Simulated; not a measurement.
# NCH4, PBE: a self-consistent calculation at fixed positions

Program: an electronic-structure code (development build), plane waves with its own PAW datasets. The system is an isolated atom, molecule or cluster in a periodic box.

## Input

Lengths are in Å, energies in eV and positions fractional. Keys for the starting density, mixing and convergence are left out.

```yaml
crystal:
  lattice:
    - [11.39228, 0.0, 0.0]
    - [0.0, 11.371458, 0.0]
    - [0.0, 0.0, 11.134849]
  atoms:
    - { symbol: "N", position: [0.409772722, 0.478727895, 0.471208247], spin: 1.0 }
    - { symbol: C, position: [0.535350872, 0.501230242, 0.500691129] }
    - { symbol: H, position: [0.411673089, 0.405181235, 0.412742153] }
    - { symbol: H, position: [0.548472201, 0.594818765, 0.503843361] }
    - { symbol: H, position: [0.551794517, 0.46378931, 0.587257847] }
    - { symbol: H, position: [0.590227278, 0.461800912, 0.434405144] }
kpoints:
  mp_grid: { grid: [1, 1, 1], shift: [0.0, 0.0, 0.0] }
magnetization:
  spin_polarized: true
scf:
  occupations: { method: fermi_dirac, width: 0.0121 }
hamiltonian:
  pseudopotentials: { kind: paw }
  xc: pbe
basis:
  ecutwfc: 420
```

## Result

- Free energy: -697.2199 eV per cell, -116.2033 eV per atom (its zero depends on the PAW datasets)
- Energy extrapolated to zero smearing: -697.2199 eV per cell
- Valence electrons: 13
- k-points at the start of the run: 1
- Spin: collinear
- Total spin moment of the cell: about 1.0 μB

Electrons near each atom are the smooth valence density's integral over a sphere (radii in Å: N 1.02, C 1.06, H 0.66). The spheres may overlap, only waves up to 11 Å⁻¹ are summed, and the values aren't ionic charges. The spin moments are the program's own, from other spheres that don't overlap.

| Atom | Electrons | Spin moment, μB |
|---|---|---|
| N 1 | 4.93 | 0.26 |
| C 2 | 4.72 | 0.00 |
| H 3 | 0.90 | -0.01 |
| H 4 | 0.89 | 0.01 |
| H 5 | 0.89 | 0.03 |
| H 6 | 0.91 | 0.00 |

Long-wave Fourier components of the smooth valence density, as its integral over the cell times exp(-iG·r), in electrons:

| h k l | d, Å | Re | Im |
|---|---|---|---|
| 1 0 0 | 11.392 | -11.2 | -1.30 |
| 0 1 0 | 11.371 | -12.2 | -0.98 |
| 0 0 1 | 11.135 | -12.1 | -1.18 |
| 1 1 0 | 8.048 | 10.0 | 2.01 |
| 1 -1 0 | 8.048 | 11.1 | 0.46 |
| 1 0 1 | 7.963 | 9.87 | 2.15 |
| 1 0 -1 | 7.963 | 11.2 | 0.32 |
| 0 1 1 | 7.956 | 11.1 | 1.91 |
| 0 1 -1 | 7.956 | 11.7 | -0.23 |
| 1 1 1 | 6.523 | -8.50 | -2.50 |
| 1 1 -1 | 6.523 | -10.2 | -1.15 |
| 1 -1 1 | 6.523 | -10.1 | -1.51 |
| 1 -1 -1 | 6.523 | -10.7 | 0.46 |
| 2 0 0 | 5.696 | 6.96 | 1.61 |

This state isn't known to be the ground state.
